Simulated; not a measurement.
# Ca4Si6Ag2, PBE: a self-consistent calculation at fixed positions

Program: an electronic-structure code (development build), plane waves with its own PAW datasets. The cell matches entry 1509769 of the Crystallography Open Database, at 0.991 times its volume per atom.

## Input

Lengths are in Å, energies in eV and positions fractional. Keys for the starting density, mixing and convergence are left out.

```yaml
crystal:
  lattice:
    - [-4.145422, 7.174596, 0.0]
    - [4.145422, 0.0, 4.310441]
    - [4.145422, 7.174596, 0.0]
  atoms:
    - { symbol: Ca, position: [0.24885, 0.4977, 0.75115] }
    - { symbol: Ca, position: [0.75115, 0.5023, 0.24885] }
    - { symbol: Ca, position: [0.25, 0.5, 0.25] }
    - { symbol: Ca, position: [0.75, 0.5, 0.75] }
    - { symbol: Si, position: [0.83667, 1.0, 0.32473] }
    - { symbol: Si, position: [0.16333, 1.0, 0.67527] }
    - { symbol: Si, position: [0.67527, 1.0, 0.16333] }
    - { symbol: Si, position: [0.32473, 1.0, 0.83667] }
    - { symbol: Si, position: [0.1618, 1.0, 0.1618] }
    - { symbol: Si, position: [0.8382, 1.0, 0.8382] }
    - { symbol: Ag, position: [0.66668, 1.0, 0.66668] }
    - { symbol: Ag, position: [0.33332, 1.0, 0.33332] }
kpoints:
  mp_grid: { grid: [3, 4, 3], shift: [0.5, 0.5, 0.5] }
magnetization:
  spin_polarized: false
scf:
  occupations: { method: fermi_dirac }
  lower_state_search: "off"
hamiltonian:
  pseudopotentials: { kind: paw }
  xc: pbe
basis:
  ecutwfc: 420
```

## Result

- Free energy: -26269.0479 eV per cell, -2189.0873 eV per atom (its zero depends on the PAW datasets)
- Energy extrapolated to zero smearing: -26269.0062 eV per cell
- Valence electrons: 102
- k-points at the start of the run: 12
- Spin: not polarised

Electrons near each atom are the smooth valence density's integral over a sphere (radii in Å: Ca 1.40, Si 1.40, Ag 1.40). The spheres may overlap, only waves up to 11 Å⁻¹ are summed, and the values aren't ionic charges.

| Atom | Electrons |
|---|---|
| Ca 1 | 8.45 |
| Ca 2 | 8.45 |
| Ca 3 | 8.42 |
| Ca 4 | 8.42 |
| Si 5 | 3.51 |
| Si 6 | 3.51 |
| Si 7 | 3.51 |
| Si 8 | 3.51 |
| Si 9 | 3.51 |
| Si 10 | 3.51 |
| Ag 11 | 18.31 |
| Ag 12 | 18.31 |

Long-wave Fourier components of the smooth valence density, as its integral over the cell times exp(-iG·r), in electrons:

| h k l | d, Å | Re | Im |
|---|---|---|---|
| 1 0 1 | 7.175 | -13.6 | 0.00 |
| 0 0 1 | 5.516 | -13.2 | 0.00 |
| 0 1 1 | 5.516 | -13.2 | 0.00 |
| 1 0 0 | 5.516 | -13.2 | 0.00 |
| 1 -1 0 | 5.516 | -13.2 | 0.00 |
| 0 1 0 | 4.310 | 15.2 | 0.00 |
| 1 -1 -1 | 4.145 | 26.1 | 0.00 |
| 1 0 2 | 3.734 | 25.4 | 0.00 |
| 1 1 2 | 3.734 | 25.4 | 0.00 |
| 2 0 1 | 3.734 | 25.4 | 0.00 |
| 2 -1 1 | 3.734 | 25.4 | 0.00 |
| 1 -1 1 | 3.695 | -12.3 | 0.00 |
| 1 1 1 | 3.695 | -12.3 | 0.00 |
| 2 -1 0 | 3.589 | 6.36 | 0.00 |

This state isn't known to be the ground state.
